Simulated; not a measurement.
# NaO6ReBa2, PBE: a self-consistent calculation at fixed positions

Program: an electronic-structure code (development build), plane waves with its own PAW datasets. The cell is a known structure type with other elements put in, then strained and with its atoms displaced. It was generated, and needn't be a real material.

## Input

Lengths are in Å, energies in eV and positions fractional. Keys for the starting density, mixing and convergence are left out.

```yaml
crystal:
  lattice:
    - [0.01744, 4.168131, 4.218824]
    - [4.1716, -0.00682, 4.243084]
    - [4.142199, 4.16299, 0.022581]
  atoms:
    - { symbol: Na, position: [0.510298, 0.496887, 0.489632] }
    - { symbol: O, position: [0.755549, 0.251765, 0.246077] }
    - { symbol: O, position: [0.249216, 0.755326, 0.241054] }
    - { symbol: O, position: [0.242428, 0.734808, 0.764686] }
    - { symbol: O, position: [0.768072, 0.252367, 0.745407] }
    - { symbol: O, position: [0.249929, 0.246651, 0.746727] }
    - { symbol: O, position: [0.753844, 0.751524, 0.244228] }
    - { symbol: Re, position: [0.00837, 0.994121, 0.002076] }
    - { symbol: Ba, position: [0.249505, 0.245717, 0.253791] }
    - { symbol: Ba, position: [0.757369, 0.757721, 0.740084] }
kpoints:
  mp_grid: { grid: [4, 4, 4], shift: [0.0, 0.5, 0.0] }
magnetization:
  spin_polarized: false
scf:
  occupations: { method: fermi_dirac }
  lower_state_search: "off"
hamiltonian:
  pseudopotentials: { kind: paw }
  xc: pbe
basis:
  ecutwfc: 420
```

## Result

- Free energy: -27663.6462 eV per cell, -2766.3646 eV per atom (its zero depends on the PAW datasets)
- Energy extrapolated to zero smearing: -27663.6449 eV per cell
- Valence electrons: 80
- k-points at the start of the run: 32
- Spin: not polarised

Electrons near each atom are the smooth valence density's integral over a sphere (radii in Å: Na 1.40, O 0.95, Re 1.40, Ba 1.40). The spheres may overlap, only waves up to 11 Å⁻¹ are summed, and the values aren't ionic charges.

| Atom | Electrons |
|---|---|
| Na 1 | 9.12 |
| O 2 | 5.58 |
| O 3 | 5.61 |
| O 4 | 5.58 |
| O 5 | 5.58 |
| O 6 | 5.57 |
| O 7 | 5.57 |
| Re 8 | 13.59 |
| Ba 9 | 7.35 |
| Ba 10 | 7.35 |

Long-wave Fourier components of the smooth valence density, as its integral over the cell times exp(-iG·r), in electrons:

| h k l | d, Å | Re | Im |
|---|---|---|---|
| 0 1 0 | 4.848 | 3.63 | 0.20 |
| 1 1 1 | 4.838 | 3.73 | -0.47 |
| 1 0 0 | 4.811 | 4.98 | -0.09 |
| 0 0 1 | 4.803 | 3.78 | -0.66 |
| 1 1 0 | 4.220 | 17.4 | -0.40 |
| 1 0 1 | 4.169 | 17.5 | -0.64 |
| 0 1 1 | 4.148 | 17.4 | 1.25 |
| 1 2 1 | 2.975 | 12.3 | -1.13 |
| 0 1 -1 | 2.966 | 12.2 | 1.36 |
| 2 1 1 | 2.965 | 12.3 | -0.27 |
| 1 -1 0 | 2.945 | 12.2 | -0.90 |
| 1 0 -1 | 2.942 | 12.1 | -2.30 |
| 1 1 2 | 2.936 | 12.1 | 0.84 |
| 1 2 0 | 2.546 | -1.97 | 0.24 |

This state isn't known to be the ground state.
